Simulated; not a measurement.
# Se4CrNb2, PBE +U: a self-consistent calculation at fixed positions

Program: an electronic-structure code (development build), plane waves with its own PAW datasets. The cell is strained, with displaced atoms. It was generated, and needn't be a real material.

## Input

Lengths are in Å, energies in eV and positions fractional. Keys for the starting density, mixing and convergence are left out.

```yaml
crystal:
  lattice:
    - [0.053767, 3.482557, -0.078641]
    - [4.138509, -1.804028, 5.607139]
    - [2.992795, 0.171101, -5.427331]
  atoms:
    - { symbol: Se, position: [0.617198, 0.239597, 0.96694] }
    - { symbol: Se, position: [0.428016, 0.738164, 0.02311] }
    - { symbol: Cr, position: [0.957242, 0.977261, 0.007282], spin: 3.0 }
    - { symbol: Se, position: [0.950915, 0.77868, 0.557305] }
    - { symbol: Se, position: [0.123485, 0.231041, 0.486476] }
    - { symbol: Nb, position: [0.212779, 0.491161, 0.287692], spin: 1.0 }
    - { symbol: Nb, position: [0.705869, 0.491476, 0.685731], spin: 1.0 }
kpoints:
  mp_grid: { grid: [5, 3, 3], shift: [0.5, 0.5, 0.5] }
magnetization:
  spin_polarized: true
scf:
  occupations: { method: fermi_dirac }
hamiltonian:
  pseudopotentials: { kind: paw }
  xc: pbe
  hubbard:
    sites: [{ species: Cr, l: d, u_eff: 2.0 }]
    projectors: all-electron-ortho-atomic
basis:
  ecutwfc: 420
```

## Result

- Free energy: -34361.0404 eV per cell, -4908.7201 eV per atom (its zero depends on the PAW datasets)
- Energy extrapolated to zero smearing: -34360.9887 eV per cell
- Valence electrons: 104
- k-points at the start of the run: 23
- Spin: collinear
- Total spin moment of the cell: about 3.8 μB

Electrons near each atom are the smooth valence density's integral over a sphere (radii in Å: Se 1.40, Cr 1.40, Nb 1.40). The spheres may overlap, only waves up to 11 Å⁻¹ are summed, and the values aren't ionic charges. The spin moments are the program's own, from other spheres that don't overlap.

| Atom | Electrons | Spin moment, μB |
|---|---|---|
| Se 1 | 15.18 | -0.05 |
| Se 2 | 15.40 | -0.05 |
| Cr 3 | 13.45 | 3.09 |
| Se 4 | 15.30 | -0.03 |
| Se 5 | 15.35 | -0.02 |
| Nb 6 | 11.41 | 0.03 |
| Nb 7 | 11.66 | 0.04 |

Eigenvalues of the Hubbard occupation matrices (spin up; spin down):

- Cr 3 3d: 0.60 0.86 0.94 0.97 0.98; 0.04 0.07 0.12 0.14 0.23

Long-wave Fourier components of the smooth valence density, as its integral over the cell times exp(-iG·r), in electrons:

| h k l | d, Å | Re | Im |
|---|---|---|---|
| 0 1 0 | 6.336 | -5.33 | 0.45 |
| 0 0 1 | 5.642 | 6.00 | 3.54 |
| 0 1 -1 | 5.481 | 15.6 | 2.11 |
| 0 1 1 | 3.550 | 10.8 | 3.58 |
| 0 2 -1 | 3.430 | 4.92 | 2.45 |
| 1 0 0 | 3.359 | 9.62 | 0.79 |
| 1 -1 0 | 3.350 | 12.2 | 1.08 |
| 0 2 0 | 3.168 | -20.3 | 2.53 |
| 1 -1 1 | 3.105 | 4.03 | 9.57 |
| 0 1 -2 | 3.093 | 6.36 | -0.69 |
| 1 0 -1 | 2.964 | -9.38 | 9.30 |
| 0 0 2 | 2.821 | 36.9 | -6.42 |
| 1 0 1 | 2.814 | -39.9 | 7.31 |
| 1 -2 1 | 2.763 | 32.0 | -13.1 |

This state isn't known to be the ground state.
